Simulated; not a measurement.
# In2Ca4Pb2, PBE: a self-consistent calculation at fixed positions

Program: an electronic-structure code (development build), plane waves with its own PAW datasets. The cell is a known structure type with other elements put in, at an estimated volume. It was generated, and needn't be a real material.

## Input

Lengths are in Å, energies in eV and positions fractional. Keys for the starting density, mixing and convergence are left out.

```yaml
crystal:
  lattice:
    - [3.852701, 0.0, 0.0]
    - [1.926351, -11.019249, 0.0]
    - [0.0, 0.0, -5.420179]
  atoms:
    - { symbol: In, position: [0.03863, 0.92274, 0.75] }
    - { symbol: In, position: [0.96137, 0.07726, 0.25] }
    - { symbol: Ca, position: [0.21876, 0.56248, 0.75] }
    - { symbol: Ca, position: [0.78124, 0.43752, 0.25] }
    - { symbol: Pb, position: [0.80094, 0.39812, 0.75] }
    - { symbol: Pb, position: [0.19906, 0.60188, 0.25] }
    - { symbol: Ca, position: [0.37994, 0.24012, 0.75] }
    - { symbol: Ca, position: [0.62006, 0.75988, 0.25] }
kpoints:
  mp_grid: { grid: [5, 2, 4], shift: [0.5, 0.0, 0.5] }
magnetization:
  spin_polarized: false
scf:
  occupations: { method: gaussian, width: 0.0721 }
  lower_state_search: "off"
hamiltonian:
  pseudopotentials: { kind: paw }
  xc: pbe
basis:
  ecutwfc: 420
```

## Result

- Free energy: -42270.5379 eV per cell, -5283.8172 eV per atom (its zero depends on the PAW datasets)
- Energy extrapolated to zero smearing: -42270.5198 eV per cell
- Valence electrons: 94
- k-points at the start of the run: 12
- Spin: not polarised

Electrons near each atom are the smooth valence density's integral over a sphere (radii in Å: In 1.40, Ca 1.40, Pb 1.40). The spheres may overlap, only waves up to 11 Å⁻¹ are summed, and the values aren't ionic charges.

| Atom | Electrons |
|---|---|
| In 1 | 11.30 |
| In 2 | 11.30 |
| Ca 3 | 8.90 |
| Ca 4 | 8.90 |
| Pb 5 | 12.64 |
| Pb 6 | 12.64 |
| Ca 7 | 8.68 |
| Ca 8 | 8.68 |

Long-wave Fourier components of the smooth valence density, as its integral over the cell times exp(-iG·r), in electrons:

| h k l | d, Å | Re | Im |
|---|---|---|---|
| 0 1 0 | 11.019 | -15.7 | 0.00 |
| 0 2 0 | 5.510 | 14.3 | 0.00 |
| 0 1 1 | 4.864 | 12.8 | 0.00 |
| 0 1 -1 | 4.864 | -12.8 | 0.00 |
| 0 2 1 | 3.864 | -22.1 | 0.00 |
| 0 2 -1 | 3.864 | 22.1 | 0.00 |
| 1 0 0 | 3.795 | 16.4 | 0.00 |
| 1 1 0 | 3.795 | 16.4 | 0.00 |
| 0 3 0 | 3.673 | 0.82 | 0.00 |
| 1 -1 0 | 3.412 | -0.64 | 0.00 |
| 1 2 0 | 3.412 | -0.63 | 0.00 |
| 1 0 1 | 3.109 | 8.27 | 0.00 |
| 1 0 -1 | 3.109 | -8.27 | 0.00 |
| 1 1 1 | 3.109 | -8.27 | 0.00 |

This state isn't known to be the ground state.
